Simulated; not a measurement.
# Si8La8Ru7, r2SCAN: a self-consistent calculation at fixed positions

Program: an electronic-structure code (development build), plane waves with its own PAW datasets. The cell is a crystal's, with a point defect. It was generated, and needn't be a real material.

## Input

Lengths are in Å, energies in eV and positions fractional. Keys for the starting density, mixing and convergence are left out.

```yaml
crystal:
  lattice:
    - [8.607065, 0.059324, 0.008502]
    - [0.059324, 8.309461, -0.022642]
    - [0.007146, -0.019029, 7.179582]
  atoms:
    - { symbol: Si, position: [0.105686, 0.144268, 0.176187] }
    - { symbol: Si, position: [0.129647, 0.614349, 0.170651] }
    - { symbol: Si, position: [0.612968, 0.128303, 0.171121] }
    - { symbol: Si, position: [0.624161, 0.625478, 0.177191] }
    - { symbol: Si, position: [0.383046, 0.379794, 0.821874] }
    - { symbol: Si, position: [0.361045, 0.878167, 0.817786] }
    - { symbol: Si, position: [0.866744, 0.372145, 0.804329] }
    - { symbol: Si, position: [0.870936, 0.885584, 0.834887] }
    - { symbol: La, position: [0.140247, 0.144888, 0.691528] }
    - { symbol: La, position: [0.121508, 0.630023, 0.691432] }
    - { symbol: La, position: [0.635371, 0.123754, 0.694128] }
    - { symbol: La, position: [0.611665, 0.627539, 0.684428] }
    - { symbol: La, position: [0.365742, 0.378963, 0.326332] }
    - { symbol: La, position: [0.361247, 0.870483, 0.322955] }
    - { symbol: La, position: [0.896742, 0.376664, 0.318889] }
    - { symbol: La, position: [0.864953, 0.875677, 0.347591] }
    - { symbol: Ru, position: [0.378832, 0.126351, 0.989147] }
    - { symbol: Ru, position: [0.375601, 0.609878, 0.991262] }
    - { symbol: Ru, position: [0.869923, 0.116912, 0.999778] }
    - { symbol: Ru, position: [0.900608, 0.625952, 0.021148] }
    - { symbol: Ru, position: [0.110651, 0.350153, 0.026305] }
    - { symbol: Ru, position: [0.131247, 0.877168, 0.028184] }
    - { symbol: Ru, position: [0.622876, 0.358157, 0.000426] }
kpoints:
  mp_grid: { grid: [2, 2, 3], shift: [0.5, 0.0, 0.5] }
magnetization:
  spin_polarized: false
scf:
  occupations: { method: fermi_dirac }
  lower_state_search: "off"
hamiltonian:
  pseudopotentials: { kind: paw }
  xc: r2scan
basis:
  ecutwfc: 500
```

## Result

- Free energy: -96479.1290 eV per cell, -4194.7447 eV per atom (its zero depends on the PAW datasets)
- Energy extrapolated to zero smearing: -96478.8321 eV per cell
- Valence electrons: 232
- k-points at the start of the run: 6
- Spin: not polarised

Electrons near each atom are the smooth valence density's integral over a sphere (radii in Å: Si 1.40, La 1.40, Ru 1.40). The spheres may overlap, only waves up to 11 Å⁻¹ are summed, and the values aren't ionic charges.

| Atom | Electrons |
|---|---|
| Si 1 | 4.35 |
| Si 2 | 3.97 |
| Si 3 | 3.64 |
| Si 4 | 3.32 |
| Si 5 | 3.84 |
| Si 6 | 3.53 |
| Si 7 | 3.49 |
| Si 8 | 3.58 |
| La 9 | 8.30 |
| La 10 | 8.27 |
| La 11 | 8.30 |
| La 12 | 8.22 |
| La 13 | 8.27 |
| La 14 | 8.23 |
| La 15 | 8.34 |
| La 16 | 8.20 |
| Ru 17 | 15.40 |
| Ru 18 | 15.42 |
| Ru 19 | 15.47 |
| Ru 20 | 15.36 |
| Ru 21 | 15.69 |
| Ru 22 | 15.34 |
| Ru 23 | 15.43 |

Long-wave Fourier components of the smooth valence density, as its integral over the cell times exp(-iG·r), in electrons:

| h k l | d, Å | Re | Im |
|---|---|---|---|
| 1 0 0 | 8.606 | 12.6 | -13.4 |
| 0 1 0 | 8.309 | -9.16 | -14.5 |
| 0 0 1 | 7.179 | 83.4 | -3.03 |
| 1 1 0 | 6.020 | 13.2 | 3.05 |
| 1 -1 0 | 5.936 | -1.55 | -10.3 |
| 1 0 1 | 5.519 | 7.90 | -17.3 |
| 1 0 -1 | 5.508 | 11.7 | -2.74 |
| 0 1 -1 | 5.447 | -8.66 | -15.6 |
| 0 1 1 | 5.418 | -5.58 | -11.8 |
| 1 1 -1 | 4.619 | 15.3 | -0.01 |
| 1 1 1 | 4.607 | 12.7 | 4.60 |
| 1 -1 1 | 4.587 | -3.18 | -12.9 |
| 1 -1 -1 | 4.563 | -1.98 | -13.8 |
| 2 0 0 | 4.303 | 4.09 | 11.9 |

This state isn't known to be the ground state.
